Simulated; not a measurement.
# Ge4LiFe6, r2SCAN: a self-consistent calculation at fixed positions

Program: an electronic-structure code (development build), plane waves with its own PAW datasets. The cell is a slab in vacuum. It was generated, and needn't be a real material.

## Input

Lengths are in Å, energies in eV and positions fractional. Keys for the starting density, mixing and convergence are left out.

```yaml
crystal:
  lattice:
    - [5.061365, 0.0, 0.0]
    - [-2.528698, 4.382386, 0.0]
    - [0.0, 0.0, 21.84866716]
  atoms:
    - { symbol: Ge, position: [0.023172, 0.94207, 0.60760987] }
    - { symbol: Ge, position: [0.36314, 0.601882, 0.60925534] }
    - { symbol: Li, position: [0.721596, 0.306626, 0.61096025] }
    - { symbol: Fe, position: [0.562037, 0.465709, 0.39672187] }
    - { symbol: Fe, position: [0.449523, 0.869383, 0.38903975] }
    - { symbol: Fe, position: [0.031496, 0.453295, 0.39934066] }
    - { symbol: Fe, position: [0.265814, 0.814045, 0.50965685] }
    - { symbol: Fe, position: [0.680199, 0.790203, 0.51208773] }
    - { symbol: Fe, position: [0.258397, 0.295994, 0.51507754] }
    - { symbol: Ge, position: [0.086194, 0.947073, 0.41350271] }
    - { symbol: Ge, position: [0.750624, 0.324506, 0.49099845] }
kpoints:
  mp_grid: { grid: [4, 4, 1], shift: [0.0, 0.0, 0.0] }
magnetization:
  spin_polarized: false
scf:
  occupations: { method: fermi_dirac }
  lower_state_search: "off"
hamiltonian:
  pseudopotentials: { kind: paw }
  xc: r2scan
efield:
  axis: 3
  dipole_correction: true
basis:
  ecutwfc: 500
```

## Result

- Free energy: -44321.2904 eV per cell, -4029.2082 eV per atom (its zero depends on the PAW datasets)
- Energy extrapolated to zero smearing: -44320.9316 eV per cell
- Valence electrons: 155
- k-points at the start of the run: 10
- Spin: not polarised

Electrons near each atom are the smooth valence density's integral over a sphere (radii in Å: Ge 1.40, Li 1.40, Fe 1.40). The spheres may overlap, only waves up to 11 Å⁻¹ are summed, and the values aren't ionic charges.

| Atom | Electrons |
|---|---|
| Ge 1 | 12.82 |
| Ge 2 | 12.87 |
| Li 3 | 2.53 |
| Fe 4 | 15.67 |
| Fe 5 | 15.94 |
| Fe 6 | 15.91 |
| Fe 7 | 16.05 |
| Fe 8 | 15.99 |
| Fe 9 | 15.92 |
| Ge 10 | 13.35 |
| Ge 11 | 13.25 |

Long-wave Fourier components of the smooth valence density, as its integral over the cell times exp(-iG·r), in electrons:

| h k l | d, Å | Re | Im |
|---|---|---|---|
| 0 0 1 | 21.849 | -135 | -14.1 |
| 0 0 2 | 10.924 | 83.4 | 22.2 |
| 0 0 3 | 7.283 | -25.0 | -20.6 |
| 0 0 4 | 5.462 | -16.0 | 9.66 |
| 1 0 0 | 4.384 | -6.44 | -19.3 |
| 0 1 0 | 4.382 | -5.69 | 18.2 |
| 1 -1 0 | 4.382 | 4.20 | 3.70 |
| 0 0 5 | 4.370 | 25.8 | 6.73 |
| 1 0 1 | 4.298 | 8.40 | 20.3 |
| 1 0 -1 | 4.298 | 2.82 | 11.6 |
| 0 1 1 | 4.297 | 1.75 | -9.58 |
| 0 1 -1 | 4.297 | 6.84 | -19.5 |
| 1 -1 1 | 4.297 | -9.20 | 8.86 |
| 1 -1 -1 | 4.297 | 1.49 | -14.2 |

This state isn't known to be the ground state.
